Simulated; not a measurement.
# Sn2W4Zn2, r2SCAN: a self-consistent calculation at fixed positions

Program: an electronic-structure code (development build), plane waves with its own PAW datasets. The cell is a known structure type with other elements put in, at an estimated volume. It was generated, and needn't be a real material.

## Input

Lengths are in Å, energies in eV and positions fractional. Keys for the starting density, mixing and convergence are left out.

```yaml
crystal:
  lattice:
    - [0.0, 5.545755, 0.0]
    - [5.545755, 0.0, 0.0]
    - [2.772877, 2.772877, -5.545755]
  atoms:
    - { symbol: Sn, position: [0.5, 0.5, 0.0] }
    - { symbol: Sn, position: [0.25, 0.75, 0.5] }
    - { symbol: W, position: [0.375, 0.362, 0.75] }
    - { symbol: W, position: [0.638, 0.125, 0.25] }
    - { symbol: W, position: [0.875, 0.888, 0.75] }
    - { symbol: W, position: [0.112, 0.625, 0.25] }
    - { symbol: Zn, position: [0.0, 0.0, 0.0] }
    - { symbol: Zn, position: [0.75, 0.25, 0.5] }
kpoints:
  mp_grid: { grid: [4, 4, 3], shift: [0.0, 0.0, 0.5] }
magnetization:
  spin_polarized: false
scf:
  occupations: { method: fermi_dirac, width: 0.1363 }
  lower_state_search: "off"
hamiltonian:
  pseudopotentials: { kind: paw }
  xc: r2scan
basis:
  ecutwfc: 500
```

## Result

- Free energy: -60295.9352 eV per cell, -7536.9919 eV per atom (its zero depends on the PAW datasets)
- Energy extrapolated to zero smearing: -60295.6466 eV per cell
- Valence electrons: 108
- k-points at the start of the run: 17
- Spin: not polarised

Electrons near each atom are the smooth valence density's integral over a sphere (radii in Å: Sn 1.40, W 1.40, Zn 1.40). The spheres may overlap, only waves up to 11 Å⁻¹ are summed, and the values aren't ionic charges.

| Atom | Electrons |
|---|---|
| Sn 1 | 13.11 |
| Sn 2 | 13.11 |
| W 3 | 12.50 |
| W 4 | 12.50 |
| W 5 | 12.50 |
| W 6 | 12.50 |
| Zn 7 | 12.17 |
| Zn 8 | 12.17 |

Long-wave Fourier components of the smooth valence density, as its integral over the cell times exp(-iG·r), in electrons:

| h k l | d, Å | Re | Im |
|---|---|---|---|
| 1 0 0 | 4.960 | 0.41 | 0.41 |
| 0 1 0 | 4.960 | 0.41 | -0.41 |
| 0 1 1 | 4.960 | 0.41 | 0.41 |
| 1 0 1 | 4.960 | 0.41 | -0.41 |
| 1 -1 -1 | 3.202 | 34.8 | -31.1 |
| 1 1 0 | 3.202 | 34.8 | 31.1 |
| 1 1 2 | 3.202 | 34.8 | -31.1 |
| 1 -1 1 | 3.202 | 34.8 | 31.1 |
| 0 1 2 | 3.076 | -0.68 | 0.68 |
| 0 1 -1 | 3.076 | -0.68 | -0.68 |
| 1 0 2 | 3.076 | -0.68 | -0.68 |
| 1 0 -1 | 3.076 | -0.68 | 0.68 |
| 0 0 2 | 2.773 | 4.74 | 0.00 |
| 0 2 1 | 2.773 | 4.93 | 0.00 |

This state isn't known to be the ground state.
